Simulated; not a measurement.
# Lu2Hg2H8, PBE: a self-consistent calculation at fixed positions

Program: an electronic-structure code (development build), plane waves with its own PAW datasets. The cell is a known structure type with other elements put in, at an estimated volume. It was generated, and needn't be a real material.

## Input

Lengths are in Å, energies in eV and positions fractional. Keys for the starting density, mixing and convergence are left out.

```yaml
crystal:
  lattice:
    - [-3.697827, 3.697827, 3.290615]
    - [3.697827, -3.697827, 3.290615]
    - [3.697827, 3.697827, -3.290615]
  atoms:
    - { symbol: Lu, position: [0.875, 0.125, 0.75] }
    - { symbol: Lu, position: [0.125, 0.875, 0.25] }
    - { symbol: Hg, position: [0.625, 0.375, 0.25] }
    - { symbol: Hg, position: [0.375, 0.625, 0.75] }
    - { symbol: H, position: [0.6442, 0.2068, 0.4374] }
    - { symbol: H, position: [0.2068, 0.2694, 0.5626] }
    - { symbol: H, position: [0.2694, 0.2068, 0.0626] }
    - { symbol: H, position: [0.2068, 0.6442, 0.9374] }
    - { symbol: H, position: [0.3558, 0.7932, 0.5626] }
    - { symbol: H, position: [0.7932, 0.3558, 0.0626] }
    - { symbol: H, position: [0.7306, 0.7932, 0.9374] }
    - { symbol: H, position: [0.7932, 0.7306, 0.4374] }
kpoints:
  mp_grid: { grid: [4, 4, 4], shift: [0.0, 0.0, 0.0] }
magnetization:
  spin_polarized: false
scf:
  occupations: { method: fermi_dirac }
  lower_state_search: "off"
hamiltonian:
  pseudopotentials: { kind: paw }
  xc: pbe
basis:
  ecutwfc: 420
```

## Result

- Free energy: -57216.5146 eV per cell, -4768.0429 eV per atom (its zero depends on the PAW datasets)
- Energy extrapolated to zero smearing: -57216.4443 eV per cell
- Valence electrons: 98
- k-points at the start of the run: 13
- Spin: not polarised

Electrons near each atom are the smooth valence density's integral over a sphere (radii in Å: Lu 1.40, Hg 1.40, H 0.66). The spheres may overlap, only waves up to 11 Å⁻¹ are summed, and the values aren't ionic charges.

| Atom | Electrons |
|---|---|
| Lu 1 | 22.64 |
| Lu 2 | 22.64 |
| Hg 3 | 18.85 |
| Hg 4 | 18.85 |
| H 5 | 0.65 |
| H 6 | 0.65 |
| H 7 | 0.65 |
| H 8 | 0.65 |
| H 9 | 0.65 |
| H 10 | 0.65 |
| H 11 | 0.65 |
| H 12 | 0.65 |

Long-wave Fourier components of the smooth valence density, as its integral over the cell times exp(-iG·r), in electrons:

| h k l | d, Å | Re | Im |
|---|---|---|---|
| 0 1 0 | 4.917 | 6.07 | 0.00 |
| 0 1 -1 | 4.917 | -6.07 | 0.00 |
| 1 0 0 | 4.917 | 6.07 | 0.00 |
| 1 0 -1 | 4.917 | 6.07 | 0.00 |
| 1 -1 1 | 3.698 | -67.7 | 0.00 |
| 1 -1 -1 | 3.698 | 67.7 | 0.00 |
| 0 1 1 | 2.955 | 5.02 | 0.00 |
| 1 0 1 | 2.955 | -5.02 | 0.00 |
| 1 0 -2 | 2.955 | -5.02 | 0.00 |
| 1 -2 0 | 2.955 | -5.02 | 0.00 |
| 1 -2 1 | 2.955 | -5.02 | 0.00 |
| 2 -1 0 | 2.955 | -5.02 | 0.00 |
| 2 -1 -1 | 2.955 | 5.02 | 0.00 |
| 0 1 -2 | 2.955 | -5.02 | 0.00 |

This state isn't known to be the ground state.
